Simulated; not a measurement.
# Ta2Au6Fe2, RPBE with spin-orbit coupling: a self-consistent calculation at fixed positions

Program: an electronic-structure code (development build), plane waves with its own PAW datasets. The cell is a known structure type with other elements put in, at an estimated volume. It was generated, and needn't be a real material.

## Input

Lengths are in Å, energies in eV and positions fractional. Keys for the starting density, mixing and convergence are left out.

```yaml
crystal:
  lattice:
    - [6.536212, 0.0, 0.0]
    - [0.0, 3.198835, 0.0]
    - [-2.886373, 0.0, 8.307211]
  atoms:
    - { symbol: Ta, position: [0.3339, 0.3443, 0.30055] }
    - { symbol: Ta, position: [0.6661, 0.8443, 0.69945] }
    - { symbol: Au, position: [0.9392, 0.362, 0.1864] }
    - { symbol: Au, position: [0.0608, 0.862, 0.8136] }
    - { symbol: Au, position: [0.4835, 0.863, 0.1588] }
    - { symbol: Au, position: [0.5165, 0.363, 0.8412] }
    - { symbol: Au, position: [0.7177, 0.367, 0.497] }
    - { symbol: Au, position: [0.2823, 0.867, 0.503] }
    - { symbol: Fe, position: [0.1151, 0.863, 0.0891] }
    - { symbol: Fe, position: [0.8849, 0.363, 0.9109] }
kpoints:
  mp_grid: { grid: [3, 6, 2], shift: [0.5, 0.0, 0.0] }
magnetization:
  noncollinear: true
  spin_orbit: true
scf:
  occupations: { method: fermi_dirac }
hamiltonian:
  pseudopotentials: { kind: paw_fr }
  xc: rpbe
basis:
  ecutwfc: 420
```

## Result

- Free energy: -108099.7367 eV per cell, -10809.9737 eV per atom (its zero depends on the PAW datasets)
- Energy extrapolated to zero smearing: -108099.6005 eV per cell
- Valence electrons: 172
- k-points at the start of the run: 16
- Spin: spinor wavefunctions, with every site's spin moment under 0.01 μB

Electrons near each atom are the smooth valence density's integral over a sphere (radii in Å: Ta 1.40, Au 1.40, Fe 1.40). The spheres may overlap, only waves up to 11 Å⁻¹ are summed, and the values aren't ionic charges.

| Atom | Electrons |
|---|---|
| Ta 1 | 12.00 |
| Ta 2 | 12.00 |
| Au 3 | 18.25 |
| Au 4 | 18.25 |
| Au 5 | 18.21 |
| Au 6 | 18.21 |
| Au 7 | 18.11 |
| Au 8 | 18.11 |
| Fe 9 | 16.95 |
| Fe 10 | 16.95 |

Long-wave Fourier components of the smooth valence density, as its integral over the cell times exp(-iG·r), in electrons:

| h k l | d, Å | Re | Im |
|---|---|---|---|
| 0 0 1 | 8.307 | 16.0 | 0.00 |
| 1 0 0 | 6.174 | 2.09 | 0.00 |
| 1 0 -1 | 5.984 | 41.4 | 0.00 |
| 1 0 1 | 4.322 | 4.31 | 0.00 |
| 0 0 2 | 4.154 | -5.97 | 0.00 |
| 1 0 -2 | 4.131 | 5.94 | 0.00 |
| 2 0 -1 | 3.265 | 28.6 | 0.00 |
| 2 0 0 | 3.087 | 14.8 | 0.00 |
| 1 0 2 | 3.018 | -1.36 | 0.00 |
| 2 0 -2 | 2.992 | -25.1 | 0.00 |
| 0 1 1 | 2.985 | -2.78 | 0.29 |
| 0 1 -1 | 2.985 | 2.78 | -0.29 |
| 1 0 -3 | 2.908 | 10.9 | 0.00 |
| 1 1 0 | 2.840 | 26.5 | -25.1 |

A later search on this cell and these settings reached a state 24 meV per atom lower, so the state above isn't the ground state.
